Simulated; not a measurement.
# TaMgAl2F10, PBE: a self-consistent calculation at fixed positions

Program: an electronic-structure code (development build), plane waves with its own PAW datasets. The cell is a crystal's, with a point defect. It was generated, and needn't be a real material.

## Input

Lengths are in Å, energies in eV and positions fractional. Keys for the starting density, mixing and convergence are left out.

```yaml
crystal:
  lattice:
    - [-0.081923, 0.014822, 7.148808]
    - [3.60507, -3.060537, 1.738785]
    - [3.747285, 3.180725, -1.822812]
  atoms:
    - { symbol: Ta, position: [0.003659, 0.997723, 0.004523] }
    - { symbol: Mg, position: [0.518891, 0.99576, 0.018977] }
    - { symbol: Al, position: [0.002795, 0.48026, 0.50021] }
    - { symbol: Al, position: [0.496862, 0.511761, 0.489501] }
    - { symbol: F, position: [0.009963, 0.731858, 0.742376] }
    - { symbol: F, position: [0.492682, 0.74131, 0.74308] }
    - { symbol: F, position: [0.993243, 0.274067, 0.262078] }
    - { symbol: F, position: [0.492774, 0.265705, 0.26238] }
    - { symbol: F, position: [0.248374, 0.505486, 0.499021] }
    - { symbol: F, position: [0.742043, 0.517638, 0.497699] }
    - { symbol: F, position: [0.349019, 0.800557, 0.201112] }
    - { symbol: F, position: [0.845785, 0.787334, 0.221583] }
    - { symbol: F, position: [0.137321, 0.229474, 0.791558] }
    - { symbol: F, position: [0.650445, 0.211774, 0.798252] }
kpoints:
  mp_grid: { grid: [3, 4, 4], shift: [0.5, 0.5, 0.0] }
magnetization:
  spin_polarized: false
scf:
  occupations: { method: fermi_dirac }
  lower_state_search: "off"
hamiltonian:
  pseudopotentials: { kind: paw }
  xc: pbe
basis:
  ecutwfc: 420
```

## Result

- Free energy: -21027.0870 eV per cell, -1501.9348 eV per atom (its zero depends on the PAW datasets)
- Energy extrapolated to zero smearing: -21026.9645 eV per cell
- Valence electrons: 99
- k-points at the start of the run: 24
- Spin: not polarised

Electrons near each atom are the smooth valence density's integral over a sphere (radii in Å: Ta 1.40, Mg 1.40, Al 1.40, F 0.96). The spheres may overlap, only waves up to 11 Å⁻¹ are summed, and the values aren't ionic charges.

| Atom | Electrons |
|---|---|
| Ta 1 | 11.50 |
| Mg 2 | 9.42 |
| Al 3 | 5.57 |
| Al 4 | 4.91 |
| F 5 | 6.84 |
| F 6 | 6.80 |
| F 7 | 6.89 |
| F 8 | 6.82 |
| F 9 | 6.84 |
| F 10 | 6.85 |
| F 11 | 6.80 |
| F 12 | 6.79 |
| F 13 | 6.81 |
| F 14 | 6.77 |

Long-wave Fourier components of the smooth valence density, as its integral over the cell times exp(-iG·r), in electrons:

| h k l | d, Å | Re | Im |
|---|---|---|---|
| 1 0 0 | 6.216 | 2.03 | 0.39 |
| 0 0 1 | 4.838 | 7.30 | -1.50 |
| 1 0 -1 | 4.821 | 0.42 | -0.69 |
| 0 1 0 | 4.684 | 5.44 | 1.04 |
| 1 1 0 | 4.653 | 0.41 | 0.29 |
| 0 1 1 | 3.674 | 29.2 | -2.16 |
| 1 1 -1 | 3.591 | 1.04 | -1.43 |
| 1 0 1 | 3.258 | 0.34 | 1.55 |
| 2 0 -1 | 3.243 | -0.31 | -2.15 |
| 1 -1 0 | 3.216 | -1.38 | 1.68 |
| 2 1 0 | 3.185 | 0.88 | -2.17 |
| 1 -1 -1 | 3.168 | 0.00 | 1.49 |
| 1 1 1 | 3.158 | 0.56 | 1.82 |
| 0 1 -1 | 3.123 | 28.5 | 0.80 |

This state isn't known to be the ground state.
